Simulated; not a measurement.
# O2Cs2HCl4, HSE06: a self-consistent calculation at fixed positions

Program: an electronic-structure code (development build), plane waves with its own PAW datasets. The cell is a known structure type with other elements put in, at an estimated volume. It was generated, and needn't be a real material.

## Input

Lengths are in Å, energies in eV and positions fractional. Keys for the starting density, mixing and convergence are left out.

```yaml
crystal:
  lattice:
    - [5.89185, 3.805081, 0.0]
    - [5.89185, -3.805081, 0.0]
    - [0.999614, 0.0, -5.65753]
  atoms:
    - { symbol: O, position: [0.1162, 0.1162, 0.7638] }
    - { symbol: O, position: [0.8838, 0.8838, 0.2362] }
    - { symbol: Cs, position: [0.6653, 0.6653, 0.67746] }
    - { symbol: Cs, position: [0.3347, 0.3347, 0.32254] }
    - { symbol: H, position: [0.0, 0.0, 0.0] }
    - { symbol: Cl, position: [0.64765, 0.15025, 0.7943] }
    - { symbol: Cl, position: [0.84975, 0.35235, 0.2057] }
    - { symbol: Cl, position: [0.35235, 0.84975, 0.2057] }
    - { symbol: Cl, position: [0.15025, 0.64765, 0.7943] }
kpoints:
  mp_grid: { grid: [2, 2, 2], shift: [0, 0, 0] }
magnetization:
  spin_polarized: false
scf:
  occupations: { method: fermi_dirac, width: 0.0523 }
hamiltonian:
  pseudopotentials: { kind: paw }
  xc: hse06
basis:
  ecutwfc: 420
```

## Result

The hybrid ran on the mesh above. Its free energy and density were then corrected to a 3×3×3 mesh, by adding the change that a PBE run showed between the two meshes.

- Free energy: -16813.2131 eV per cell, -1868.1348 eV per atom (its zero depends on the PAW datasets)
- Valence electrons: 59
- k-points at the start of the run: 6
- Spin: not polarised

Electrons near each atom are the smooth valence density's integral over a sphere (radii in Å: O 0.95, Cs 1.40, H 0.66, Cl 1.28). The spheres may overlap, only waves up to 11 Å⁻¹ are summed, and the values aren't ionic charges.

| Atom | Electrons |
|---|---|
| O 1 | 5.13 |
| O 2 | 5.13 |
| Cs 3 | 6.69 |
| Cs 4 | 6.69 |
| H 5 | 0.31 |
| Cl 6 | 6.02 |
| Cl 7 | 6.02 |
| Cl 8 | 6.02 |
| Cl 9 | 6.02 |

Long-wave Fourier components of the smooth valence density, as its integral over the cell times exp(-iG·r), in electrons:

| h k l | d, Å | Re | Im |
|---|---|---|---|
| 1 0 0 | 6.364 | 2.10 | 0.00 |
| 0 1 0 | 6.364 | 2.10 | 0.00 |
| 1 1 0 | 5.802 | 2.72 | 0.00 |
| 0 0 1 | 5.657 | 2.52 | 0.00 |
| 1 1 1 | 4.457 | 4.34 | 0.00 |
| 0 1 1 | 4.444 | 2.42 | 0.00 |
| 1 0 1 | 4.444 | 2.42 | 0.00 |
| 1 0 -1 | 4.041 | 3.90 | 0.00 |
| 0 1 -1 | 4.041 | 3.90 | 0.00 |
| 1 -1 0 | 3.805 | 0.58 | 0.00 |
| 1 1 -1 | 3.739 | 4.10 | 0.00 |
| 1 2 0 | 3.448 | 2.72 | 0.00 |
| 2 1 0 | 3.448 | 2.72 | 0.00 |
| 2 0 0 | 3.182 | -6.33 | 0.00 |

This state isn't known to be the ground state.
